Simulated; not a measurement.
# GeCdAg, PBE with spin-orbit coupling: a self-consistent calculation at fixed positions

Program: an electronic-structure code (development build), plane waves with its own PAW datasets. The cell is a known structure type with other elements put in, at an estimated volume, with no exact symmetry. It was generated, and needn't be a real material.

## Input

Lengths are in Å, energies in eV and positions fractional. Keys for the starting density, mixing and convergence are left out.

```yaml
crystal:
  lattice:
    - [0.01655387, 2.93995621, 2.9335389]
    - [2.95736782, -0.00359134, 2.95368411]
    - [2.94653492, 2.94926751, 0.00724257]
  atoms:
    - { symbol: Ge, position: [0.006489, 0.964316, 0.009574] }
    - { symbol: Cd, position: [0.484854, 0.493323, 0.508014] }
    - { symbol: Ag, position: [0.258456, 0.254889, 0.252288] }
kpoints:
  mp_grid: { grid: [5, 5, 5], shift: [0.0, 0.0, 0.5] }
magnetization:
  noncollinear: true
  spin_orbit: true
scf:
  occupations: { method: fermi_dirac, width: 0.0236 }
hamiltonian:
  pseudopotentials: { kind: paw_fr }
  xc: pbe
basis:
  ecutwfc: 420
```

## Result

- Free energy: -20143.4200 eV per cell, -6714.4733 eV per atom (its zero depends on the PAW datasets)
- Energy extrapolated to zero smearing: -20143.4191 eV per cell
- Valence electrons: 53
- k-points at the start of the run: 63
- Spin: spinor wavefunctions, with every site's spin moment under 0.01 μB

Electrons near each atom are the smooth valence density's integral over a sphere (radii in Å: Ge 1.40, Cd 1.40, Ag 1.40). The spheres may overlap, only waves up to 11 Å⁻¹ are summed, and the values aren't ionic charges.

| Atom | Electrons |
|---|---|
| Ge 1 | 13.14 |
| Cd 2 | 19.14 |
| Ag 3 | 18.71 |

Long-wave Fourier components of the smooth valence density, as its integral over the cell times exp(-iG·r), in electrons:

| h k l | d, Å | Re | Im |
|---|---|---|---|
| 0 1 0 | 3.412 | -4.87 | -12.0 |
| 1 1 1 | 3.406 | -2.85 | 13.6 |
| 0 0 1 | 3.395 | -4.37 | -13.5 |
| 1 0 0 | 3.381 | -4.84 | -15.4 |
| 1 0 1 | 2.946 | 10.4 | 0.47 |
| 0 1 1 | 2.944 | 10.3 | 2.01 |
| 1 1 0 | 2.940 | 10.2 | 4.61 |
| 1 2 1 | 2.090 | 25.4 | 2.67 |
| 0 1 -1 | 2.086 | 25.6 | 2.85 |
| 1 1 2 | 2.084 | 25.9 | -0.16 |
| 1 -1 0 | 2.080 | 25.6 | -1.64 |
| 2 1 1 | 2.076 | 25.6 | 1.05 |
| 1 0 -1 | 2.071 | 25.7 | 1.20 |
| 1 2 2 | 1.780 | -2.52 | -5.59 |

This state isn't known to be the ground state.
